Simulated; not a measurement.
# Si2F, a composed functional: a self-consistent calculation at fixed positions

Program: an electronic-structure code (development build), plane waves with its own PAW datasets. The cell is a known structure type with other elements put in, at an estimated volume. It was generated, and needn't be a real material.

## Input

Lengths are in Å, energies in eV and positions fractional. Keys for the starting density, mixing and convergence are left out.

```yaml
crystal:
  lattice:
    - [3.467924, 0.0, 0.0]
    - [-1.733962, 3.003313, 0.0]
    - [0.0, 0.0, 3.730509]
  atoms:
    - { symbol: Si, position: [0.3333, 0.6667, 0.5] }
    - { symbol: Si, position: [0.6666, 0.3333, 0.5] }
    - { symbol: F, position: [0.0, 0.0, 0.0] }
kpoints:
  mp_grid: { grid: [6, 6, 5], shift: [0.0, 0.0, 0.5] }
magnetization:
  spin_polarized: false
scf:
  occupations: { method: fermi_dirac }
  lower_state_search: "off"
hamiltonian:
  pseudopotentials: { kind: paw }
  xc: { exchange: r2scan, correlation: pbesol }
basis:
  ecutwfc: 500
```

## Result

- Free energy: -2089.6588 eV per cell, -696.5529 eV per atom (its zero depends on the PAW datasets)
- Energy extrapolated to zero smearing: -2089.6391 eV per cell
- Valence electrons: 15
- k-points at the start of the run: 39
- Spin: not polarised

Electrons near each atom are the smooth valence density's integral over a sphere (radii in Å: Si 1.40, F 0.96). The spheres may overlap, only waves up to 11 Å⁻¹ are summed, and the values aren't ionic charges.

| Atom | Electrons |
|---|---|
| Si 1 | 4.28 |
| Si 2 | 4.28 |
| F 3 | 6.69 |

Long-wave Fourier components of the smooth valence density, as its integral over the cell times exp(-iG·r), in electrons:

| h k l | d, Å | Re | Im |
|---|---|---|---|
| 0 0 1 | 3.731 | 2.35 | 0.00 |
| 0 1 0 | 3.003 | 4.42 | 0.00 |
| 1 0 0 | 3.003 | 4.42 | 0.00 |
| 1 -1 0 | 3.003 | 4.42 | 0.00 |
| 0 1 1 | 2.339 | 5.20 | 0.00 |
| 0 1 -1 | 2.339 | 5.20 | 0.00 |
| 1 0 1 | 2.339 | 5.20 | 0.00 |
| 1 0 -1 | 2.339 | 5.20 | 0.00 |
| 1 -1 1 | 2.339 | 5.20 | 0.00 |
| 1 -1 -1 | 2.339 | 5.20 | 0.00 |
| 0 0 2 | 1.865 | 4.20 | 0.00 |
| 1 1 0 | 1.734 | 2.75 | 0.00 |
| 1 -2 0 | 1.734 | 2.75 | 0.00 |
| 2 -1 0 | 1.734 | 2.75 | 0.00 |

This state isn't known to be the ground state.
